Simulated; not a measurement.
# Co6Ti2, r2SCAN: a self-consistent calculation at fixed positions

Program: an electronic-structure code (development build), plane waves with its own PAW datasets. The cell is strained, with displaced atoms. It was generated, and needn't be a real material.

## Input

Lengths are in Å, energies in eV and positions fractional. Keys for the starting density, mixing and convergence are left out.

```yaml
crystal:
  lattice:
    - [3.579897, 0.010183, -3.593912]
    - [0.007513, 3.569136, -0.00267]
    - [3.552837, 0.004843, 3.566852]
  atoms:
    - { symbol: Co, position: [0.233978, 0.471634, 0.729528] }
    - { symbol: Co, position: [0.752376, 0.530697, 0.237173] }
    - { symbol: Co, position: [0.010497, 0.959094, 0.508225] }
    - { symbol: Co, position: [0.480931, 0.994733, 0.015219] }
    - { symbol: Co, position: [0.256725, 0.460158, 0.260028] }
    - { symbol: Co, position: [0.759696, 0.520847, 0.755988] }
    - { symbol: Ti, position: [0.999219, 0.984214, 0.000806] }
    - { symbol: Ti, position: [0.493065, 0.000511, 0.508998] }
kpoints:
  mp_grid: { grid: [4, 5, 4], shift: [0.5, 0.5, 0.5] }
magnetization:
  spin_polarized: false
scf:
  occupations: { method: fermi_dirac }
  lower_state_search: "off"
hamiltonian:
  pseudopotentials: { kind: paw }
  xc: r2scan
basis:
  ecutwfc: 500
```

## Result

- Free energy: -35798.0500 eV per cell, -4474.7563 eV per atom (its zero depends on the PAW datasets)
- Energy extrapolated to zero smearing: -35797.8985 eV per cell
- Valence electrons: 126
- k-points at the start of the run: 40
- Spin: not polarised

Electrons near each atom are the smooth valence density's integral over a sphere (radii in Å: Co 1.39, Ti 1.40). The spheres may overlap, only waves up to 11 Å⁻¹ are summed, and the values aren't ionic charges.

| Atom | Electrons |
|---|---|
| Co 1 | 17.19 |
| Co 2 | 17.09 |
| Co 3 | 17.18 |
| Co 4 | 17.09 |
| Co 5 | 17.18 |
| Co 6 | 17.11 |
| Ti 7 | 11.45 |
| Ti 8 | 11.42 |

Long-wave Fourier components of the smooth valence density, as its integral over the cell times exp(-iG·r), in electrons:

| h k l | d, Å | Re | Im |
|---|---|---|---|
| 1 0 0 | 5.073 | 2.12 | -3.14 |
| 0 0 1 | 5.034 | -1.14 | -0.22 |
| 1 0 -1 | 3.580 | -10.5 | -0.16 |
| 0 1 0 | 3.569 | -10.3 | 3.33 |
| 1 0 1 | 3.566 | -10.9 | 7.98 |
| 1 1 0 | 2.925 | -11.1 | 0.65 |
| 0 1 1 | 2.914 | 0.96 | -1.77 |
| 1 -1 0 | 2.913 | 7.07 | -6.40 |
| 0 1 -1 | 2.909 | 1.48 | -0.82 |
| 2 0 0 | 2.536 | -10.5 | 2.27 |
| 1 1 -1 | 2.530 | -9.80 | -7.14 |
| 1 1 1 | 2.528 | -9.66 | -5.75 |
| 1 -1 -1 | 2.526 | -9.75 | 1.21 |
| 1 -1 1 | 2.518 | -9.92 | -3.51 |

This state isn't known to be the ground state.
